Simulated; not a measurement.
# Mn2P2Li2, LDA with spin-orbit coupling: a self-consistent calculation at fixed positions

Program: an electronic-structure code (development build), plane waves with its own PAW datasets. The cell is strained, with displaced atoms. It was generated, and needn't be a real material.

## Input

Lengths are in Å, energies in eV and positions fractional. Keys for the starting density, mixing and convergence are left out.

```yaml
crystal:
  lattice:
    - [4.073602, 0.001579, 0.012069]
    - [0.001579, 4.126684, 0.012706]
    - [0.017395, 0.018314, 5.793594]
  atoms:
    - { symbol: Mn, position: [0.996788, 0.94156, 0.012718], spin: 4.5, spin_axis: [1.0, 0.00039, 0.00296] }
    - { symbol: Mn, position: [0.503046, 0.462966, 0.003245], spin: 4.5, spin_axis: [1.0, 0.00039, 0.00296] }
    - { symbol: P, position: [0.008723, 0.487286, 0.780349] }
    - { symbol: P, position: [0.512166, 0.049012, 0.243504] }
    - { symbol: Li, position: [0.02239, 0.061054, 0.514404] }
    - { symbol: Li, position: [0.480794, 0.509109, 0.481214] }
kpoints:
  mp_grid: { grid: [5, 4, 3], shift: [0.0, 0.0, 0.0] }
magnetization:
  noncollinear: true
  spin_orbit: true
scf:
  occupations: { method: fermi_dirac }
hamiltonian:
  pseudopotentials: { kind: paw_fr }
  xc: lda
basis:
  ecutwfc: 420
```

## Result

- Free energy: -9539.9011 eV per cell, -1589.9835 eV per atom (its zero depends on the PAW datasets)
- Energy extrapolated to zero smearing: -9539.8741 eV per cell
- Valence electrons: 46
- k-points at the start of the run: 60
- Spin: spinor wavefunctions
- Total spin moment of the cell: about (0.0, 0.0, 0.1) μB

Electrons near each atom are the smooth valence density's integral over a sphere (radii in Å: Mn 1.40, P 1.39, Li 1.40). The spheres may overlap, only waves up to 11 Å⁻¹ are summed, and the values aren't ionic charges. The spin moments are the program's own, under a smooth weight round each atom that overlaps its neighbours', so an atom can show some of a neighbour's spin and they needn't add up to the total.

| Atom | Electrons | Spin moment (x, y, z), μB |
|---|---|---|
| Mn 1 | 14.40 | 0.27, 0.89, 2.91 |
| Mn 2 | 14.53 | -0.26, -0.86, -2.80 |
| P 3 | 4.72 | 0.00, 0.00, 0.00 |
| P 4 | 4.76 | 0.00, -0.01, -0.03 |
| Li 5 | 2.87 | 0.00, 0.00, -0.01 |
| Li 6 | 2.86 | 0.00, 0.00, 0.00 |

Long-wave Fourier components of the smooth valence density, as its integral over the cell times exp(-iG·r), in electrons:

| h k l | d, Å | Re | Im |
|---|---|---|---|
| 0 0 1 | 5.793 | 22.7 | -1.48 |
| 0 1 0 | 4.127 | -0.78 | -0.32 |
| 1 0 0 | 4.074 | -0.01 | -0.03 |
| 0 1 1 | 3.371 | -0.87 | -2.58 |
| 0 1 -1 | 3.351 | -0.50 | 6.51 |
| 1 0 1 | 3.342 | 0.61 | 5.11 |
| 1 0 -1 | 3.323 | -0.03 | -3.19 |
| 1 1 0 | 2.900 | 19.4 | 5.84 |
| 1 -1 0 | 2.898 | 19.6 | -5.42 |
| 0 0 2 | 2.897 | 20.5 | -1.44 |
| 1 1 1 | 2.602 | 15.4 | 5.32 |
| 1 -1 -1 | 2.592 | 15.1 | -5.30 |
| 1 -1 1 | 2.592 | 13.5 | -7.21 |
| 1 1 -1 | 2.584 | 13.4 | 7.35 |

This state isn't known to be the ground state.
